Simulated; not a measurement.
# Se2Ag2K2, r2SCAN: a self-consistent calculation at fixed positions

Program: an electronic-structure code (development build), plane waves with its own PAW datasets. The cell is a crystal's, with a point defect. It was generated, and needn't be a real material.

## Input

Lengths are in Å, energies in eV and positions fractional. Keys for the starting density, mixing and convergence are left out.

```yaml
crystal:
  lattice:
    - [4.607509, -0.024523, 0.00607]
    - [-0.024523, 4.621984, -0.036204]
    - [0.010193, -0.060793, 7.65407]
  atoms:
    - { symbol: Se, position: [0.007657, 0.046026, 0.010266] }
    - { symbol: Ag, position: [0.45035, 0.571566, 0.018559] }
    - { symbol: Se, position: [0.055887, 0.529017, 0.162287] }
    - { symbol: Ag, position: [0.545629, 0.013634, 0.765313] }
    - { symbol: K, position: [0.00189, 0.470997, 0.635854] }
    - { symbol: K, position: [0.476029, 0.930181, 0.363692] }
kpoints:
  mp_grid: { grid: [4, 4, 3], shift: [0.5, 0.5, 0.5] }
magnetization:
  spin_polarized: false
scf:
  occupations: { method: fermi_dirac, width: 0.0921 }
  lower_state_search: "off"
hamiltonian:
  pseudopotentials: { kind: paw }
  xc: r2scan
basis:
  ecutwfc: 500
```

## Result

- Free energy: -29248.3956 eV per cell, -4874.7326 eV per atom (its zero depends on the PAW datasets)
- Energy extrapolated to zero smearing: -29248.3828 eV per cell
- Valence electrons: 88
- k-points at the start of the run: 24
- Spin: not polarised

Electrons near each atom are the smooth valence density's integral over a sphere (radii in Å: Se 1.40, Ag 1.40, K 1.40). The spheres may overlap, only waves up to 11 Å⁻¹ are summed, and the values aren't ionic charges.

| Atom | Electrons |
|---|---|
| Se 1 | 14.98 |
| Ag 2 | 18.31 |
| Se 3 | 15.42 |
| Ag 4 | 18.01 |
| K 5 | 7.85 |
| K 6 | 7.88 |

Long-wave Fourier components of the smooth valence density, as the integral over the cell of the density times exp(-iG·r), in electrons:

| h k l | d, Å | Re | Im |
|---|---|---|---|
| 0 0 1 | 7.653 | 31.7 | 1.95 |
| 0 1 0 | 4.621 | 0.75 | 5.77 |
| 1 0 0 | 4.607 | -4.26 | -6.72 |
| 0 1 -1 | 3.984 | -12.5 | -14.5 |
| 1 0 1 | 3.952 | -5.72 | -20.7 |
| 1 0 -1 | 3.943 | 12.5 | 7.94 |
| 0 1 1 | 3.929 | 0.66 | 20.2 |
| 0 0 2 | 3.827 | 4.62 | -13.5 |
| 1 -1 0 | 3.280 | -14.2 | 19.3 |
| 1 1 0 | 3.246 | -8.10 | 1.18 |
| 1 -1 1 | 3.029 | 20.0 | 5.91 |
| 1 -1 -1 | 3.001 | 18.7 | 15.9 |
| 1 1 -1 | 2.998 | 24.5 | 6.85 |
| 1 1 1 | 2.978 | 20.9 | -5.95 |

This state isn't known to be the ground state.
